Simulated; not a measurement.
# Sn2Ti2Pt2GeRh2, r2SCAN: a self-consistent calculation at fixed positions

Program: an electronic-structure code (development build), plane waves with its own PAW datasets. The cell is a stack of two films. It was generated, and needn't be a real material.

## Input

Lengths are in Å, energies in eV and positions fractional. Keys for the starting density, mixing and convergence are left out.

```yaml
crystal:
  lattice:
    - [4.096709, -0.002002, 0.01642]
    - [2.050088, -3.580305, 0.012712]
    - [0.045329, -0.014353, 11.432624]
  atoms:
    - { symbol: Sn, position: [0.114436, 0.330362, 0.26529] }
    - { symbol: Sn, position: [0.441607, 0.769989, 0.602346] }
    - { symbol: Ti, position: [0.460016, 0.686118, 0.085147], spin: 1.0 }
    - { symbol: Ti, position: [0.750323, 0.016943, 0.432596], spin: 1.0 }
    - { symbol: Pt, position: [0.74305, 0.023193, 0.18306] }
    - { symbol: Pt, position: [0.12087, 0.365292, 0.509862] }
    - { symbol: Ge, position: [0.234271, 0.925709, 0.83127] }
    - { symbol: Rh, position: [0.572284, 0.306626, 0.912409], spin: 1.0 }
    - { symbol: Rh, position: [0.853972, 0.653309, 0.764989], spin: 1.0 }
kpoints:
  mp_grid: { grid: [5, 5, 2], shift: [0.5, 0.0, 0.0] }
magnetization:
  spin_polarized: true
scf:
  occupations: { method: gaussian, width: 0.0126 }
hamiltonian:
  pseudopotentials: { kind: paw }
  xc: r2scan
basis:
  ecutwfc: 500
```

## Result

- Free energy: -59295.5881 eV per cell, -6588.3987 eV per atom (its zero depends on the PAW datasets)
- Energy extrapolated to zero smearing: -59295.5879 eV per cell
- Valence electrons: 136
- k-points at the start of the run: 26
- Spin: collinear
- Total spin moment of the cell: about 0.1 μB

Electrons near each atom are the smooth valence density's integral over a sphere (radii in Å: Sn 1.40, Ti 1.40, Pt 1.40, Ge 1.40, Rh 1.40). The spheres may overlap, only waves up to 11 Å⁻¹ are summed, and the values aren't ionic charges. The spin moments are the program's own, from other spheres that don't overlap.

| Atom | Electrons | Spin moment, μB |
|---|---|---|
| Sn 1 | 12.61 | 0.00 |
| Sn 2 | 12.74 | 0.00 |
| Ti 3 | 10.90 | 0.02 |
| Ti 4 | 11.06 | 0.04 |
| Pt 5 | 17.41 | 0.00 |
| Pt 6 | 17.49 | 0.00 |
| Ge 7 | 13.40 | 0.00 |
| Rh 8 | 16.31 | 0.00 |
| Rh 9 | 16.47 | 0.03 |

Long-wave Fourier components of the smooth valence density, as its integral over the cell times exp(-iG·r), in electrons:

| h k l | d, Å | Re | Im |
|---|---|---|---|
| 0 0 1 | 11.432 | -0.62 | 6.14 |
| 0 0 2 | 5.716 | -5.88 | 2.72 |
| 0 0 3 | 3.811 | -37.4 | 8.21 |
| 0 1 0 | 3.579 | 3.91 | -0.15 |
| 1 1 0 | 3.557 | -9.59 | 0.85 |
| 1 0 0 | 3.554 | -3.62 | 5.17 |
| 0 1 1 | 3.418 | -16.1 | -6.19 |
| 0 1 -1 | 3.413 | 21.7 | 11.7 |
| 1 1 1 | 3.404 | 40.1 | 5.98 |
| 1 0 1 | 3.399 | -10.6 | 3.38 |
| 1 1 -1 | 3.389 | 7.75 | 0.76 |
| 1 0 -1 | 3.388 | -24.0 | 12.1 |
| 0 1 2 | 3.037 | 10.1 | -8.94 |
| 1 1 2 | 3.031 | 1.34 | 4.81 |

This state isn't known to be the ground state.
